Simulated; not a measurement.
# Te2Zr2, a composed functional: a self-consistent calculation at fixed positions

Program: an electronic-structure code (development build), plane waves with its own PAW datasets. The cell matches entry 1522927 of the Crystallography Open Database, at 0.979 times its volume per atom.

## Input

Lengths are in Å, energies in eV and positions fractional. Keys for the starting density, mixing and convergence are left out.

```yaml
crystal:
  lattice:
    - [3.93465489, 0.0, 0.0]
    - [-1.96732745, 3.40750846, 0.0]
    - [0.0, 0.0, 6.64680595]
  atoms:
    - { symbol: Te, position: [0.3333, 0.6667, 0.25] }
    - { symbol: Te, position: [0.6666, 0.3333, 0.75] }
    - { symbol: Zr, position: [0.0, 0.0, 0.0] }
    - { symbol: Zr, position: [0.0, 0.0, 0.5] }
kpoints:
  mp_grid: { grid: [5, 5, 3], shift: [0.0, 0.0, 0.5] }
magnetization:
  spin_polarized: false
scf:
  occupations: { method: fermi_dirac }
  lower_state_search: "off"
hamiltonian:
  pseudopotentials: { kind: paw }
  xc: { exchange: b88, correlation: lyp }
basis:
  ecutwfc: 420
```

## Result

- Free energy: -22388.9227 eV per cell, -5597.2307 eV per atom (its zero depends on the PAW datasets)
- Energy extrapolated to zero smearing: -22388.8468 eV per cell
- Valence electrons: 56
- k-points at the start of the run: 18
- Spin: not polarised

Electrons near each atom are the smooth valence density's integral over a sphere (radii in Å: Te 1.40, Zr 1.40). The spheres may overlap, only waves up to 11 Å⁻¹ are summed, and the values aren't ionic charges.

| Atom | Electrons |
|---|---|
| Te 1 | 14.52 |
| Te 2 | 14.52 |
| Zr 3 | 10.30 |
| Zr 4 | 10.30 |

Long-wave Fourier components of the smooth valence density, as the integral over the cell of the density times exp(-iG·r), in electrons:

| h k l | d, Å | Re | Im |
|---|---|---|---|
| 1 0 0 | 3.408 | 3.27 | 0.00 |
| 1 -1 0 | 3.408 | 3.27 | 0.00 |
| 0 1 0 | 3.408 | 3.28 | 0.00 |
| 0 0 2 | 3.323 | -7.25 | 0.00 |
| 1 0 1 | 3.032 | -16.5 | -0.01 |
| 1 0 -1 | 3.032 | 16.5 | 0.01 |
| 1 -1 1 | 3.032 | 16.5 | 0.01 |
| 1 -1 -1 | 3.032 | -16.5 | -0.01 |
| 0 1 1 | 3.032 | 16.5 | 0.00 |
| 0 1 -1 | 3.032 | -16.5 | 0.00 |
| 1 0 2 | 2.379 | 16.0 | 0.00 |
| 1 0 -2 | 2.379 | 16.0 | 0.00 |
| 1 -1 2 | 2.379 | 16.0 | 0.00 |
| 1 -1 -2 | 2.379 | 16.0 | 0.00 |

This state isn't known to be the ground state.
